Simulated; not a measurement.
# N2Zn2Li2, r2SCAN: a self-consistent calculation at fixed positions

Program: an electronic-structure code (development build), plane waves with its own PAW datasets. The cell is strained, with displaced atoms. It was generated, and needn't be a real material.

## Input

Lengths are in Å, energies in eV and positions fractional. Keys for the starting density, mixing and convergence are left out.

```yaml
crystal:
  lattice:
    - [-2.436962, 4.949082, 2.451209]
    - [2.500441, 0.032489, 2.449711]
    - [2.4771, 2.466694, 0.05583]
  atoms:
    - { symbol: "N", position: [0.000697, 0.973411, 0.037179] }
    - { symbol: "N", position: [0.501587, 0.57331, 0.931983] }
    - { symbol: Zn, position: [0.363285, 0.106012, 0.778919] }
    - { symbol: Zn, position: [0.858418, 0.576403, 0.787821] }
    - { symbol: Li, position: [0.123772, 0.411682, 0.190565] }
    - { symbol: Li, position: [0.596424, 0.899336, 0.266441] }
kpoints:
  mp_grid: { grid: [3, 6, 6], shift: [0.5, 0.5, 0.5] }
magnetization:
  spin_polarized: false
scf:
  occupations: { method: fermi_dirac }
  lower_state_search: "off"
hamiltonian:
  pseudopotentials: { kind: paw }
  xc: r2scan
basis:
  ecutwfc: 500
```

## Result

- Free energy: -7832.9391 eV per cell, -1305.4899 eV per atom (its zero depends on the PAW datasets)
- Energy extrapolated to zero smearing: -7832.9391 eV per cell
- Valence electrons: 40
- k-points at the start of the run: 54
- Spin: not polarised

Electrons near each atom are the smooth valence density's integral over a sphere (radii in Å: N 1.02, Zn 1.40, Li 1.40). The spheres may overlap, only waves up to 11 Å⁻¹ are summed, and the values aren't ionic charges.

| Atom | Electrons |
|---|---|
| N 1 | 4.85 |
| N 2 | 4.90 |
| Zn 3 | 11.78 |
| Zn 4 | 11.60 |
| Li 5 | 3.75 |
| Li 6 | 3.83 |

Long-wave Fourier components of the smooth valence density, as the integral over the cell of the density times exp(-iG·r), in electrons:

| h k l | d, Å | Re | Im |
|---|---|---|---|
| 1 0 0 | 5.657 | -0.51 | -0.10 |
| 0 1 1 | 3.003 | 0.18 | -1.40 |
| 1 0 1 | 2.943 | 0.86 | -2.41 |
| 0 1 0 | 2.929 | -0.64 | 0.93 |
| 1 1 1 | 2.878 | 8.17 | -13.1 |
| 2 0 0 | 2.829 | 4.50 | 12.4 |
| 1 -1 0 | 2.827 | 3.27 | -11.8 |
| 0 0 1 | 2.791 | 10.1 | 12.9 |
| 1 -1 -1 | 2.472 | -12.5 | -1.56 |
| 2 0 1 | 2.462 | -12.8 | -0.13 |
| 1 1 0 | 2.421 | -12.2 | -4.87 |
| 2 1 1 | 2.276 | 0.67 | 1.11 |
| 2 -1 0 | 2.258 | -0.10 | -2.33 |
| 1 0 -1 | 2.215 | 1.18 | 1.37 |

This state isn't known to be the ground state.
